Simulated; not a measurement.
# Nb2O8Tb2, a composed functional: a self-consistent calculation at fixed positions

Program: an electronic-structure code (development build), plane waves with its own PAW datasets. The cell is strained, with displaced atoms. It was generated, and needn't be a real material.

## Input

Lengths are in Å, energies in eV and positions fractional. Keys for the starting density, mixing and convergence are left out.

```yaml
crystal:
  lattice:
    - [3.433671, 5.561156, 0.017627]
    - [3.693129, -5.727533, -0.040946]
    - [3.379022, -0.09894, -4.05649]
  atoms:
    - { symbol: Nb, position: [0.089763, 0.894663, 0.737291] }
    - { symbol: Nb, position: [0.896405, 0.095814, 0.243857] }
    - { symbol: O, position: [0.795687, 0.728895, 0.187963] }
    - { symbol: O, position: [0.256683, 0.204763, 0.318477] }
    - { symbol: O, position: [0.213926, 0.282392, 0.804801] }
    - { symbol: O, position: [0.733381, 0.791945, 0.712141] }
    - { symbol: O, position: [0.064566, 0.63775, 0.640234] }
    - { symbol: O, position: [0.372477, 0.960894, 0.841062] }
    - { symbol: O, position: [0.932865, 0.364059, 0.354527] }
    - { symbol: O, position: [0.643977, 0.058423, 0.157744] }
    - { symbol: Tb, position: [0.629797, 0.369989, 0.751513] }
    - { symbol: Tb, position: [0.364851, 0.626622, 0.241361] }
kpoints:
  mp_grid: { grid: [4, 4, 5], shift: [0.5, 0.0, 0.5] }
magnetization:
  spin_polarized: false
scf:
  occupations: { method: fermi_dirac }
  lower_state_search: "off"
hamiltonian:
  pseudopotentials: { kind: paw }
  xc: { exchange: { pbe: 0.54, rpw86: 0.46 }, correlation: pbe }
basis:
  ecutwfc: 420
```

## Result

- Free energy: -33654.2296 eV per cell, -2804.5191 eV per atom (its zero depends on the PAW datasets)
- Energy extrapolated to zero smearing: -33653.5191 eV per cell
- Valence electrons: 112
- k-points at the start of the run: 40
- Spin: not polarised

Electrons near each atom are the smooth valence density's integral over a sphere (radii in Å: Nb 1.40, O 0.95, Tb 1.40). The spheres may overlap, only waves up to 11 Å⁻¹ are summed, and the values aren't ionic charges.

| Atom | Electrons |
|---|---|
| Nb 1 | 11.81 |
| Nb 2 | 11.89 |
| O 3 | 5.70 |
| O 4 | 5.75 |
| O 5 | 5.70 |
| O 6 | 5.71 |
| O 7 | 5.68 |
| O 8 | 5.67 |
| O 9 | 5.64 |
| O 10 | 5.77 |
| Tb 11 | 16.75 |
| Tb 12 | 16.73 |

Long-wave Fourier components of the smooth valence density, as its integral over the cell times exp(-iG·r), in electrons:

| h k l | d, Å | Re | Im |
|---|---|---|---|
| 1 -1 0 | 5.640 | 5.48 | 0.11 |
| 0 1 0 | 4.971 | -1.08 | -0.25 |
| 1 0 0 | 4.859 | 0.22 | 0.67 |
| 0 1 1 | 4.823 | 8.97 | 0.36 |
| 1 0 1 | 4.675 | -11.3 | 0.46 |
| 0 0 1 | 4.045 | 0.03 | 0.36 |
| 1 1 1 | 3.557 | -0.79 | -0.72 |
| 1 -1 -1 | 3.303 | -38.1 | 0.89 |
| 1 -1 1 | 3.272 | 39.7 | 2.38 |
| 1 -2 0 | 3.139 | 7.82 | -0.76 |
| 1 -2 -1 | 3.114 | -1.88 | -0.70 |
| 0 2 1 | 3.074 | -36.7 | -2.04 |
| 2 -1 0 | 3.055 | 9.08 | -0.37 |
| 2 -1 1 | 2.996 | 0.05 | 1.66 |

This state isn't known to be the ground state.
